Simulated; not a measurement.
# Cu2V2O8, r2SCAN: a self-consistent calculation at fixed positions

Program: an electronic-structure code (development build), plane waves with its own PAW datasets. The cell is a known structure type with other elements put in, at an estimated volume. It was generated, and needn't be a real material.

## Input

Lengths are in Å, energies in eV and positions fractional. Keys for the starting density, mixing and convergence are left out.

```yaml
crystal:
  lattice:
    - [5.02206417, 0.0, 0.0]
    - [0.0, 5.64076803, 0.0]
    - [-0.00488936, 0.0, 4.66492593]
  atoms:
    - { symbol: Cu, position: [0.25, 0.6687, 0.5] }
    - { symbol: Cu, position: [0.75, 0.3313, 0.5] }
    - { symbol: V, position: [0.25, 0.1824, 0.0] }
    - { symbol: V, position: [0.75, 0.8176, 0.0] }
    - { symbol: O, position: [0.919, 0.116, 0.767] }
    - { symbol: O, position: [0.581, 0.116, 0.233] }
    - { symbol: O, position: [0.081, 0.884, 0.233] }
    - { symbol: O, position: [0.419, 0.884, 0.767] }
    - { symbol: O, position: [0.418, 0.384, 0.738] }
    - { symbol: O, position: [0.082, 0.384, 0.262] }
    - { symbol: O, position: [0.582, 0.616, 0.262] }
    - { symbol: O, position: [0.918, 0.616, 0.738] }
kpoints:
  mp_grid: { grid: [4, 3, 4], shift: [0.5, 0.0, 0.0] }
magnetization:
  spin_polarized: false
scf:
  occupations: { method: fermi_dirac, width: 0.0559 }
  lower_state_search: "off"
hamiltonian:
  pseudopotentials: { kind: paw }
  xc: r2scan
basis:
  ecutwfc: 500
```

## Result

- Free energy: -23640.7391 eV per cell, -1970.0616 eV per atom (its zero depends on the PAW datasets)
- Energy extrapolated to zero smearing: -23640.6929 eV per cell
- Valence electrons: 112
- k-points at the start of the run: 16
- Spin: not polarised

Electrons near each atom are the smooth valence density's integral over a sphere (radii in Å: Cu 1.40, V 1.40, O 0.95). The spheres may overlap, only waves up to 11 Å⁻¹ are summed, and the values aren't ionic charges.

| Atom | Electrons |
|---|---|
| Cu 1 | 18.88 |
| Cu 2 | 18.88 |
| V 3 | 12.66 |
| V 4 | 12.66 |
| O 5 | 5.58 |
| O 6 | 5.58 |
| O 7 | 5.58 |
| O 8 | 5.58 |
| O 9 | 5.59 |
| O 10 | 5.59 |
| O 11 | 5.59 |
| O 12 | 5.59 |

Long-wave Fourier components of the smooth valence density, as its integral over the cell times exp(-iG·r), in electrons:

| h k l | d, Å | Re | Im |
|---|---|---|---|
| 0 1 0 | 5.641 | -7.74 | 0.00 |
| 0 0 1 | 4.665 | -12.0 | 0.00 |
| 1 1 0 | 3.751 | 10.3 | 0.00 |
| 1 -1 0 | 3.751 | -10.3 | 0.00 |
| 0 1 1 | 3.595 | 25.0 | 0.00 |
| 0 1 -1 | 3.595 | 25.0 | 0.00 |
| 1 1 -1 | 2.924 | -38.1 | 0.00 |
| 1 -1 -1 | 2.924 | 38.1 | 0.00 |
| 1 1 1 | 2.922 | -38.0 | 0.00 |
| 1 -1 1 | 2.922 | 38.0 | 0.00 |
| 0 2 0 | 2.820 | -21.0 | 0.00 |
| 2 0 0 | 2.511 | -24.3 | 0.00 |
| 1 2 0 | 2.459 | -17.9 | 0.00 |
| 1 -2 0 | 2.459 | 17.9 | 0.00 |

This state isn't known to be the ground state.
